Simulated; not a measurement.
# BSi2Ni6, a composed functional +U: a self-consistent calculation at fixed positions

Program: an electronic-structure code (development build), plane waves with its own PAW datasets. The cell is a slab in vacuum. It was generated, and needn't be a real material.

## Input

Lengths are in Å, energies in eV and positions fractional. Keys for the starting density, mixing and convergence are left out.

```yaml
crystal:
  lattice:
    - [6.201321, 0.0, 0.0]
    - [-0.000671, -2.940499, 0.0]
    - [0.0, 0.0, 17.544991]
  atoms:
    - { symbol: B, position: [0.555948, 0.508065, 0.266871] }
    - { symbol: Si, position: [0.073261, 0.016121, 0.165943] }
    - { symbol: Si, position: [0.56829, 0.036777, 0.070304] }
    - { symbol: Ni, position: [0.181185, 0.472182, 0.272931] }
    - { symbol: Ni, position: [0.247354, 0.508127, 0.072918] }
    - { symbol: Ni, position: [0.761596, 0.464983, 0.153688] }
    - { symbol: Ni, position: [0.800103, 0.008718, 0.267031] }
    - { symbol: Ni, position: [0.430546, 0.043942, 0.193077] }
    - { symbol: Ni, position: [0.933559, 0.984444, 0.03668] }
kpoints:
  mp_grid: { grid: [3, 6, 1], shift: [0.5, 0.5, 0.0] }
magnetization:
  spin_polarized: false
scf:
  occupations: { method: fermi_dirac, width: 0.0652 }
  lower_state_search: "off"
hamiltonian:
  pseudopotentials: { kind: paw }
  xc: { exchange: r2scan, correlation: pbesol }
  hubbard:
    projectors: all-electron-ortho-atomic
    sites: [{ species: Ni, l: d, u_eff: 3.05 }]
basis:
  ecutwfc: 500
```

## Result

- Free energy: -36526.0326 eV per cell, -4058.4481 eV per atom (its zero depends on the PAW datasets)
- Energy extrapolated to zero smearing: -36525.9883 eV per cell
- Valence electrons: 119
- k-points at the start of the run: 9
- Spin: not polarised

Electrons near each atom are the smooth valence density's integral over a sphere (radii in Å: B 1.15, Si 1.40, Ni 1.38). The spheres may overlap, only waves up to 11 Å⁻¹ are summed, and the values aren't ionic charges.

| Atom | Electrons |
|---|---|
| B 1 | 2.60 |
| Si 2 | 3.68 |
| Si 3 | 3.45 |
| Ni 4 | 17.46 |
| Ni 5 | 17.68 |
| Ni 6 | 17.99 |
| Ni 7 | 17.73 |
| Ni 8 | 18.11 |
| Ni 9 | 17.50 |

Eigenvalues of the Hubbard occupation matrices (for one spin):

- Ni 4 3d: 0.86 0.88 0.91 0.92 0.95
- Ni 5 3d: 0.83 0.90 0.92 0.92 0.95
- Ni 6 3d: 0.84 0.89 0.90 0.91 0.95
- Ni 7 3d: 0.83 0.90 0.91 0.92 0.93
- Ni 8 3d: 0.86 0.87 0.90 0.92 0.92
- Ni 9 3d: 0.81 0.91 0.93 0.94 0.95

Long-wave Fourier components of the smooth valence density, as its integral over the cell times exp(-iG·r), in electrons:

| h k l | d, Å | Re | Im |
|---|---|---|---|
| 0 0 1 | 17.545 | 50.4 | -86.6 |
| 0 0 2 | 8.773 | -28.9 | -45.6 |
| 1 0 0 | 6.201 | 11.4 | 1.16 |
| 0 0 3 | 5.848 | -3.96 | 7.34 |
| 1 0 1 | 5.847 | 10.4 | -1.90 |
| 1 0 -1 | 5.847 | 5.78 | 0.74 |
| 1 0 2 | 5.064 | 13.4 | -1.01 |
| 1 0 -2 | 5.064 | 10.8 | -8.98 |
| 0 0 4 | 4.386 | 23.5 | -17.9 |
| 1 0 3 | 4.255 | 18.2 | -13.2 |
| 1 0 -3 | 4.255 | 28.8 | -1.48 |
| 1 0 4 | 3.581 | -0.07 | -27.8 |
| 1 0 -4 | 3.581 | 25.8 | 23.3 |
| 0 0 5 | 3.509 | -5.86 | -31.7 |

This state isn't known to be the ground state.
